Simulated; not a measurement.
# Tb4Ru4Si4, PBE: a self-consistent calculation at fixed positions

Program: an electronic-structure code (development build), plane waves with its own PAW datasets. The cell is a known structure type with other elements put in, then strained and with its atoms displaced. It was generated, and needn't be a real material.

## Input

Lengths are in Å, energies in eV and positions fractional. Keys for the starting density, mixing and convergence are left out.

```yaml
crystal:
  lattice:
    - [7.172531, -0.156909, 0.108622]
    - [-0.09627, 4.216358, 0.027502]
    - [0.117557, 0.048512, 7.12003]
  atoms:
    - { symbol: Tb, position: [0.015366, 0.262516, 0.700699] }
    - { symbol: Tb, position: [0.492792, 0.74421, 0.173361] }
    - { symbol: Tb, position: [0.506456, 0.26429, 0.793648] }
    - { symbol: Tb, position: [0.995849, 0.779209, 0.304524] }
    - { symbol: Ru, position: [0.167521, 0.225023, 0.050354] }
    - { symbol: Ru, position: [0.331546, 0.733777, 0.577867] }
    - { symbol: Ru, position: [0.649237, 0.235575, 0.439324] }
    - { symbol: Ru, position: [0.849755, 0.752479, 0.914691] }
    - { symbol: Si, position: [0.287149, 0.230625, 0.326755] }
    - { symbol: Si, position: [0.201524, 0.758476, 0.823884] }
    - { symbol: Si, position: [0.781802, 0.253768, 0.168622] }
    - { symbol: Si, position: [0.734627, 0.752498, 0.664097] }
kpoints:
  mp_grid: { grid: [3, 4, 3], shift: [0.0, 0.5, 0.0] }
magnetization:
  spin_polarized: false
scf:
  occupations: { method: fermi_dirac }
  lower_state_search: "off"
hamiltonian:
  pseudopotentials: { kind: paw }
  xc: pbe
basis:
  ecutwfc: 420
```

## Result

- Free energy: -65815.8725 eV per cell, -5484.6560 eV per atom (its zero depends on the PAW datasets)
- Energy extrapolated to zero smearing: -65814.3638 eV per cell
- Valence electrons: 156
- k-points at the start of the run: 18
- Spin: not polarised

Electrons near each atom are the smooth valence density's integral over a sphere (radii in Å: Tb 1.40, Ru 1.40, Si 1.40). The spheres may overlap, only waves up to 11 Å⁻¹ are summed, and the values aren't ionic charges.

| Atom | Electrons |
|---|---|
| Tb 1 | 17.18 |
| Tb 2 | 17.01 |
| Tb 3 | 17.11 |
| Tb 4 | 17.03 |
| Ru 5 | 15.38 |
| Ru 6 | 15.48 |
| Ru 7 | 15.34 |
| Ru 8 | 15.53 |
| Si 9 | 3.78 |
| Si 10 | 4.51 |
| Si 11 | 3.81 |
| Si 12 | 4.24 |

Long-wave Fourier components of the smooth valence density, as its integral over the cell times exp(-iG·r), in electrons:

| h k l | d, Å | Re | Im |
|---|---|---|---|
| 1 0 0 | 7.164 | 0.51 | -2.95 |
| 0 0 1 | 7.117 | 1.44 | 5.82 |
| 1 0 1 | 5.132 | 6.64 | 0.01 |
| 1 0 -1 | 4.970 | 4.74 | -2.58 |
| 0 1 0 | 4.213 | 2.04 | 0.00 |
| 1 -1 0 | 3.705 | 4.53 | -2.29 |
| 0 1 1 | 3.648 | 25.4 | -3.82 |
| 0 1 -1 | 3.603 | -23.8 | 7.10 |
| 2 0 0 | 3.582 | 27.7 | -1.69 |
| 1 1 0 | 3.562 | 3.44 | 2.71 |
| 0 0 2 | 3.558 | -15.0 | -1.82 |
| 1 -1 1 | 3.292 | 28.5 | -0.11 |
| 1 -1 -1 | 3.281 | 30.1 | 1.61 |
| 2 0 1 | 3.242 | -7.84 | 1.38 |

This state isn't known to be the ground state.
